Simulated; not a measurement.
# H6Tl2, PBE: a self-consistent calculation at fixed positions

Program: an electronic-structure code (development build), plane waves with its own PAW datasets. The cell is a known structure type with other elements put in, at an estimated volume. It was generated, and needn't be a real material.

## Input

Lengths are in Å, energies in eV and positions fractional. Keys for the starting density, mixing and convergence are left out.

```yaml
crystal:
  lattice:
    - [-2.990231, 2.990231, 3.542711]
    - [2.990231, -2.990231, 3.542711]
    - [2.990231, 2.990231, -3.542711]
  atoms:
    - { symbol: H, position: [0.0, 0.5, 0.5] }
    - { symbol: H, position: [0.5, 0.0, 0.5] }
    - { symbol: Tl, position: [0.25, 0.25, 0.0] }
    - { symbol: Tl, position: [0.75, 0.75, 0.0] }
    - { symbol: H, position: [0.132, 0.368, 0.5] }
    - { symbol: H, position: [0.368, 0.868, 0.236] }
    - { symbol: H, position: [0.868, 0.632, 0.5] }
    - { symbol: H, position: [0.632, 0.132, 0.764] }
kpoints:
  mp_grid: { grid: [4, 4, 4], shift: [0.5, 0.5, 0.5] }
magnetization:
  spin_polarized: false
scf:
  occupations: { method: fermi_dirac }
  lower_state_search: "off"
hamiltonian:
  pseudopotentials: { kind: paw }
  xc: pbe
basis:
  ecutwfc: 420
```

## Result

- Free energy: -22980.0968 eV per cell, -2872.5121 eV per atom (its zero depends on the PAW datasets)
- Energy extrapolated to zero smearing: -22980.0887 eV per cell
- Valence electrons: 32
- k-points at the start of the run: 11
- Spin: not polarised

Electrons near each atom are the smooth valence density's integral over a sphere (radii in Å: H 0.66, Tl 1.40). The spheres may overlap, only waves up to 11 Å⁻¹ are summed, and the values aren't ionic charges.

| Atom | Electrons |
|---|---|
| H 1 | 0.60 |
| H 2 | 0.60 |
| Tl 3 | 11.11 |
| Tl 4 | 11.11 |
| H 5 | 0.62 |
| H 6 | 0.62 |
| H 7 | 0.62 |
| H 8 | 0.62 |

Long-wave Fourier components of the smooth valence density, as its integral over the cell times exp(-iG·r), in electrons:

| h k l | d, Å | Re | Im |
|---|---|---|---|
| 0 0 1 | 4.229 | 15.1 | 0.00 |
| 1 -1 0 | 4.229 | 15.1 | 0.00 |
| 1 1 -1 | 3.543 | -11.4 | 0.00 |
| 1 -1 1 | 2.990 | 14.8 | 0.00 |
| 1 -1 -1 | 2.990 | 14.8 | 0.00 |
| 2 0 -1 | 2.716 | -14.7 | 0.00 |
| 0 2 -1 | 2.716 | -14.7 | 0.00 |
| 1 1 0 | 2.716 | -14.7 | 0.00 |
| 1 1 -2 | 2.716 | -14.7 | 0.00 |
| 2 -1 -1 | 2.502 | -1.77 | 0.00 |
| 0 1 1 | 2.502 | 1.77 | 0.00 |
| 0 1 -2 | 2.502 | -1.77 | 0.00 |
| 1 0 1 | 2.502 | -1.77 | 0.00 |
| 1 0 -2 | 2.502 | 1.77 | 0.00 |

This state isn't known to be the ground state.
